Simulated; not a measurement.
# Pt2Si2Lu, r2SCAN: a self-consistent calculation at fixed positions

Program: an electronic-structure code (development build), plane waves with its own PAW datasets. The cell is a known structure type with other elements put in, then strained and with its atoms displaced. It was generated, and needn't be a real material.

## Input

Lengths are in Å, energies in eV and positions fractional. Keys for the starting density, mixing and convergence are left out.

```yaml
crystal:
  lattice:
    - [0.080345, 4.119073, -0.186913]
    - [4.04934, 0.080345, -0.055741]
    - [2.131544, 2.323377, -5.307479]
  atoms:
    - { symbol: Pt, position: [0.757641, 0.262463, 0.514226] }
    - { symbol: Pt, position: [0.206963, 0.763494, 0.521078] }
    - { symbol: Si, position: [0.383427, 0.399359, 0.270792] }
    - { symbol: Si, position: [0.652178, 0.657259, 0.731726] }
    - { symbol: Lu, position: [0.975757, 0.99439, 0.035788] }
kpoints:
  mp_grid: { grid: [5, 5, 4], shift: [0.0, 0.5, 0.0] }
magnetization:
  spin_polarized: false
scf:
  occupations: { method: fermi_dirac }
  lower_state_search: "off"
hamiltonian:
  pseudopotentials: { kind: paw }
  xc: r2scan
basis:
  ecutwfc: 500
```

## Result

- Free energy: -41098.8281 eV per cell, -8219.7656 eV per atom (its zero depends on the PAW datasets)
- Energy extrapolated to zero smearing: -41098.7909 eV per cell
- Valence electrons: 69
- k-points at the start of the run: 51
- Spin: not polarised

Electrons near each atom are the smooth valence density's integral over a sphere (radii in Å: Pt 1.40, Si 1.40, Lu 1.40). The spheres may overlap, only waves up to 11 Å⁻¹ are summed, and the values aren't ionic charges.

| Atom | Electrons |
|---|---|
| Pt 1 | 17.48 |
| Pt 2 | 17.55 |
| Si 3 | 3.86 |
| Si 4 | 4.41 |
| Lu 5 | 22.73 |

Long-wave Fourier components of the smooth valence density, as its integral over the cell times exp(-iG·r), in electrons:

| h k l | d, Å | Re | Im |
|---|---|---|---|
| 0 0 1 | 5.170 | -9.57 | -1.46 |
| 1 0 1 | 3.935 | 13.3 | -1.10 |
| 0 1 1 | 3.799 | 16.0 | -3.07 |
| 0 1 0 | 3.737 | 16.8 | 1.12 |
| 1 0 0 | 3.706 | 20.6 | 3.63 |
| 1 1 1 | 2.937 | -2.34 | 0.44 |
| 1 -1 0 | 2.829 | -1.86 | -1.90 |
| 1 0 2 | 2.761 | 19.3 | -5.22 |
| 0 1 2 | 2.655 | 16.6 | -6.88 |
| 1 1 2 | 2.647 | 33.8 | -7.64 |
| 0 1 -1 | 2.593 | 16.4 | 3.84 |
| 0 0 2 | 2.585 | 30.8 | -10.9 |
| 1 0 -1 | 2.533 | 11.9 | 4.80 |
| 1 -1 1 | 2.528 | 33.0 | -0.17 |

This state isn't known to be the ground state.
